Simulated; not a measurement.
# O2GdSi2, a composed functional: a self-consistent calculation at fixed positions

Program: an electronic-structure code (development build), plane waves with its own PAW datasets. The cell is a known structure type with other elements put in, then strained and with its atoms displaced. It was generated, and needn't be a real material.

## Input

Lengths are in Å, energies in eV and positions fractional. Keys for the starting density, mixing and convergence are left out.

```yaml
crystal:
  lattice:
    - [0.026824, 3.873781, 0.018793]
    - [3.957161, 0.026824, -0.056013]
    - [2.059747, 1.92757, -4.696122]
  atoms:
    - { symbol: O, position: [0.761707, 0.253102, 0.479585] }
    - { symbol: O, position: [0.248256, 0.760152, 0.479701] }
    - { symbol: Gd, position: [0.999497, 0.004786, 0.984168] }
    - { symbol: Si, position: [0.370574, 0.401275, 0.227886] }
    - { symbol: Si, position: [0.58756, 0.629371, 0.767261] }
kpoints:
  mp_grid: { grid: [5, 5, 4], shift: [0.0, 0.0, 0.0] }
magnetization:
  spin_polarized: false
scf:
  occupations: { method: fermi_dirac }
  lower_state_search: "off"
hamiltonian:
  pseudopotentials: { kind: paw }
  xc: { exchange: { slater: 0.56, b88: 0.44 }, correlation: vwn5 }
basis:
  ecutwfc: 420
```

## Result

- Free energy: -11640.3414 eV per cell, -2328.0683 eV per atom (its zero depends on the PAW datasets)
- Energy extrapolated to zero smearing: -11639.9547 eV per cell
- Valence electrons: 38
- k-points at the start of the run: 51
- Spin: not polarised

Electrons near each atom are the smooth valence density's integral over a sphere (radii in Å: O 0.95, Gd 1.40, Si 1.40). The spheres may overlap, only waves up to 11 Å⁻¹ are summed, and the values aren't ionic charges.

| Atom | Electrons |
|---|---|
| O 1 | 5.50 |
| O 2 | 5.49 |
| Gd 3 | 15.94 |
| Si 4 | 3.39 |
| Si 5 | 3.38 |

Long-wave Fourier components of the smooth valence density, as its integral over the cell times exp(-iG·r), in electrons:

| h k l | d, Å | Re | Im |
|---|---|---|---|
| 0 0 1 | 4.676 | 4.17 | 0.08 |
| 0 1 1 | 3.681 | 9.45 | 1.02 |
| 0 1 0 | 3.606 | 9.78 | -0.09 |
| 1 0 0 | 3.591 | 9.93 | -0.29 |
| 1 0 1 | 3.566 | 9.19 | 0.81 |
| 1 1 1 | 2.787 | 2.96 | 0.33 |
| 1 -1 0 | 2.748 | 2.81 | 0.59 |
| 0 1 2 | 2.483 | 9.19 | 1.53 |
| 1 0 -1 | 2.440 | 8.50 | -0.78 |
| 1 0 2 | 2.417 | 8.96 | 1.80 |
| 0 1 -1 | 2.415 | 8.51 | -1.06 |
| 1 1 2 | 2.408 | 15.9 | 2.83 |
| 1 -1 -1 | 2.398 | 16.1 | -1.36 |
| 1 1 0 | 2.380 | 16.1 | -0.76 |

This state isn't known to be the ground state.
